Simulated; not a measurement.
# InSiTe3, a composed functional: a self-consistent calculation at fixed positions

Program: an electronic-structure code (development build), plane waves with its own PAW datasets. The cell is a known structure type with other elements put in, at an estimated volume, with no exact symmetry. It was generated, and needn't be a real material.

## Input

Lengths are in Å, energies in eV and positions fractional. Keys for the starting density, mixing and convergence are left out.

```yaml
crystal:
  lattice:
    - [3.50022033, 6.06112919, 0.00196603]
    - [-3.43960639, 6.02613299, 0.02537755]
    - [-0.02360723, 0.01591904, 7.04486275]
  atoms:
    - { symbol: In, position: [0.292711, 0.342682, 0.536046] }
    - { symbol: Si, position: [0.979082, 0.994856, 0.358449] }
    - { symbol: Te, position: [0.018048, 0.636421, 0.229504] }
    - { symbol: Te, position: [0.381746, 0.941518, 0.235502] }
    - { symbol: Te, position: [0.647376, 0.355803, 0.212259] }
kpoints:
  mp_grid: { grid: [3, 3, 3], shift: [0.5, 0.0, 0.5] }
magnetization:
  spin_polarized: false
scf:
  occupations: { method: fermi_dirac }
  lower_state_search: "off"
hamiltonian:
  pseudopotentials: { kind: paw }
  xc: { exchange: rpbe, correlation: none }
basis:
  ecutwfc: 420
```

## Result

- Free energy: -26896.2568 eV per cell, -5379.2514 eV per atom (its zero depends on the PAW datasets)
- Energy extrapolated to zero smearing: -26896.1539 eV per cell
- Valence electrons: 65
- k-points at the start of the run: 14
- Spin: not polarised

Electrons near each atom are the smooth valence density's integral over a sphere (radii in Å: In 1.40, Si 1.40, Te 1.40). The spheres may overlap, only waves up to 11 Å⁻¹ are summed, and the values aren't ionic charges.

| Atom | Electrons |
|---|---|
| In 1 | 11.28 |
| Si 2 | 3.01 |
| Te 3 | 14.04 |
| Te 4 | 13.92 |
| Te 5 | 13.95 |

Long-wave Fourier components of the smooth valence density, as the integral over the cell of the density times exp(-iG·r), in electrons:

| h k l | d, Å | Re | Im |
|---|---|---|---|
| 0 0 1 | 7.045 | -6.57 | -42.0 |
| 1 0 0 | 6.045 | -4.88 | -10.1 |
| 1 1 0 | 6.043 | -4.60 | 7.44 |
| 0 1 0 | 5.992 | -7.80 | -4.58 |
| 1 1 1 | 4.597 | 3.98 | -10.0 |
| 1 0 -1 | 4.596 | -2.00 | 8.71 |
| 0 1 1 | 4.583 | 8.35 | 8.30 |
| 1 0 1 | 4.579 | 2.53 | 12.2 |
| 1 1 -1 | 4.577 | 9.06 | -4.41 |
| 0 1 -1 | 4.546 | -3.97 | 6.23 |
| 0 0 2 | 3.522 | -22.7 | -11.6 |
| 2 1 0 | 3.500 | -4.98 | 32.2 |
| 1 -1 0 | 3.470 | -10.7 | -18.5 |
| 1 2 0 | 3.469 | -0.47 | -27.4 |

This state isn't known to be the ground state.
